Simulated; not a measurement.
# V2Cl6, PBE: a self-consistent calculation at fixed positions

Program: an electronic-structure code (development build), plane waves with its own PAW datasets. The cell is a crystal's, with a point defect. It was generated, and needn't be a real material.

## Input

Lengths are in Å, energies in eV and positions fractional. Keys for the starting density, mixing and convergence are left out.

```yaml
crystal:
  lattice:
    - [2.975014, 5.200531, 0.016284]
    - [-3.1144, 5.281006, 0.141738]
    - [-3.188551, 1.87487, 5.759564]
  atoms:
    - { symbol: V, position: [0.3352, 0.333741, 0.996269] }
    - { symbol: Cl, position: [0.663972, 0.664833, 0.00745] }
    - { symbol: Cl, position: [0.076742, 0.167279, 0.234727] }
    - { symbol: V, position: [0.748302, 0.841432, 0.229753] }
    - { symbol: Cl, position: [0.414399, 0.501745, 0.236416] }
    - { symbol: Cl, position: [0.926951, 0.816409, 0.759635] }
    - { symbol: Cl, position: [0.262833, 0.149541, 0.767654] }
    - { symbol: Cl, position: [0.58042, 0.48797, 0.76968] }
kpoints:
  mp_grid: { grid: [4, 4, 3], shift: [0.0, 0.0, 0.5] }
magnetization:
  spin_polarized: false
scf:
  occupations: { method: fermi_dirac }
  lower_state_search: "off"
hamiltonian:
  pseudopotentials: { kind: paw }
  xc: pbe
basis:
  ecutwfc: 420
```

## Result

- Free energy: -12300.7911 eV per cell, -1537.5989 eV per atom (its zero depends on the PAW datasets)
- Energy extrapolated to zero smearing: -12300.6288 eV per cell
- Valence electrons: 68
- k-points at the start of the run: 26
- Spin: not polarised

Electrons near each atom are the smooth valence density's integral over a sphere (radii in Å: V 1.40, Cl 1.28). The spheres may overlap, only waves up to 11 Å⁻¹ are summed, and the values aren't ionic charges.

| Atom | Electrons |
|---|---|
| V 1 | 12.21 |
| Cl 2 | 6.29 |
| Cl 3 | 6.16 |
| V 4 | 11.70 |
| Cl 5 | 6.18 |
| Cl 6 | 6.21 |
| Cl 7 | 6.17 |
| Cl 8 | 6.22 |

Long-wave Fourier components of the smooth valence density, as the integral over the cell of the density times exp(-iG·r), in electrons:

| h k l | d, Å | Re | Im |
|---|---|---|---|
| 0 0 1 | 5.665 | 21.0 | -5.13 |
| 0 1 1 | 5.153 | -3.37 | -7.18 |
| 1 1 0 | 4.964 | -11.7 | 8.00 |
| 1 0 0 | 4.947 | -8.60 | 0.20 |
| 1 1 1 | 4.519 | -6.05 | 8.89 |
| 1 0 -1 | 4.479 | -14.0 | -3.57 |
| 0 1 0 | 4.409 | -4.56 | -0.45 |
| 0 1 2 | 3.406 | -6.76 | -9.77 |
| 1 0 1 | 3.258 | -1.25 | -3.40 |
| 1 1 -1 | 3.253 | -8.88 | 0.42 |
| 1 2 1 | 3.062 | -1.68 | 3.30 |
| 1 -1 -1 | 3.042 | -0.81 | 4.50 |
| 2 1 0 | 2.996 | -1.13 | -4.65 |
| 1 1 2 | 2.891 | -1.20 | 2.85 |

This state isn't known to be the ground state.
